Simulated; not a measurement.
# Re2Pb2Cl2O8, a composed functional +U: a self-consistent calculation at fixed positions

Program: an electronic-structure code (development build), plane waves with its own PAW datasets. The cell is strained, with displaced atoms. It was generated, and needn't be a real material.

## Input

Lengths are in Å, energies in eV and positions fractional. Keys for the starting density, mixing and convergence are left out.

```yaml
crystal:
  lattice:
    - [5.929067, 0.003955, 0.010346]
    - [0.006572, 9.710617, -0.026548]
    - [0.008134, -0.01256, 4.537376]
  atoms:
    - { symbol: Re, position: [0.007304, 0.13957, 0.224944] }
    - { symbol: Re, position: [0.464963, 0.877205, 0.726157] }
    - { symbol: Pb, position: [0.490042, 0.317365, 0.740435] }
    - { symbol: Pb, position: [0.029793, 0.66641, 0.178808] }
    - { symbol: Cl, position: [0.532841, 0.524525, 0.163821] }
    - { symbol: Cl, position: [0.002722, 0.459994, 0.647033] }
    - { symbol: O, position: [0.991717, 0.944234, 0.124453] }
    - { symbol: O, position: [0.498145, 0.043952, 0.60947] }
    - { symbol: O, position: [0.260776, 0.228188, 0.165009] }
    - { symbol: O, position: [0.236176, 0.769598, 0.637259] }
    - { symbol: O, position: [0.7134, 0.20989, 0.133648] }
    - { symbol: O, position: [0.745874, 0.77282, 0.669048] }
    - { symbol: O, position: [0.998593, 0.144323, 0.606476] }
    - { symbol: O, position: [0.471216, 0.873864, 0.126307] }
kpoints:
  mp_grid: { grid: [3, 2, 4], shift: [0.0, 0.0, 0.5] }
magnetization:
  spin_polarized: false
scf:
  occupations: { method: fermi_dirac, width: 0.0109 }
  lower_state_search: "off"
hamiltonian:
  pseudopotentials: { kind: paw }
  xc: { exchange: { pbe: 0.68, rpbe: 0.32 }, correlation: lyp }
  hubbard:
    projectors: all-electron-ortho-atomic
    sites: [{ species: Re, l: d, u_eff: 1.06 }]
basis:
  ecutwfc: 420
```

## Result

- Free energy: -52222.0043 eV per cell, -3730.1432 eV per atom (its zero depends on the PAW datasets)
- Energy extrapolated to zero smearing: -52222.0043 eV per cell
- Valence electrons: 120
- k-points at the start of the run: 12
- Spin: not polarised

Electrons near each atom are the smooth valence density's integral over a sphere (radii in Å: Re 1.40, Pb 1.40, Cl 1.28, O 0.95). The spheres may overlap, only waves up to 11 Å⁻¹ are summed, and the values aren't ionic charges.

| Atom | Electrons |
|---|---|
| Re 1 | 14.60 |
| Re 2 | 14.83 |
| Pb 3 | 11.72 |
| Pb 4 | 11.65 |
| Cl 5 | 6.18 |
| Cl 6 | 6.18 |
| O 7 | 5.51 |
| O 8 | 5.76 |
| O 9 | 5.73 |
| O 10 | 5.72 |
| O 11 | 5.58 |
| O 12 | 5.50 |
| O 13 | 5.70 |
| O 14 | 5.62 |

Eigenvalues of the Hubbard occupation matrices (for one spin):

- Re 1 5d: 0.43 0.46 0.46 0.48 0.49
- Re 2 5d: 0.44 0.46 0.46 0.48 0.49

Long-wave Fourier components of the smooth valence density, as its integral over the cell times exp(-iG·r), in electrons:

| h k l | d, Å | Re | Im |
|---|---|---|---|
| 0 1 0 | 9.710 | 16.8 | -2.03 |
| 1 0 0 | 5.929 | -1.09 | -5.64 |
| 1 1 0 | 5.063 | 0.18 | -4.48 |
| 1 -1 0 | 5.057 | -5.01 | 1.28 |
| 0 2 0 | 4.855 | -16.8 | -0.39 |
| 0 0 1 | 4.537 | 2.76 | -0.03 |
| 0 1 -1 | 4.119 | 5.05 | -0.88 |
| 0 1 1 | 4.102 | -7.83 | -0.54 |
| 1 2 0 | 3.759 | 1.30 | -29.9 |
| 1 -2 0 | 3.754 | -3.71 | 35.4 |
| 1 0 1 | 3.609 | 0.83 | -24.9 |
| 1 0 -1 | 3.597 | 1.19 | 27.2 |
| 1 -1 1 | 3.387 | 6.82 | -16.6 |
| 1 1 1 | 3.379 | 6.82 | -8.72 |

This state isn't known to be the ground state.
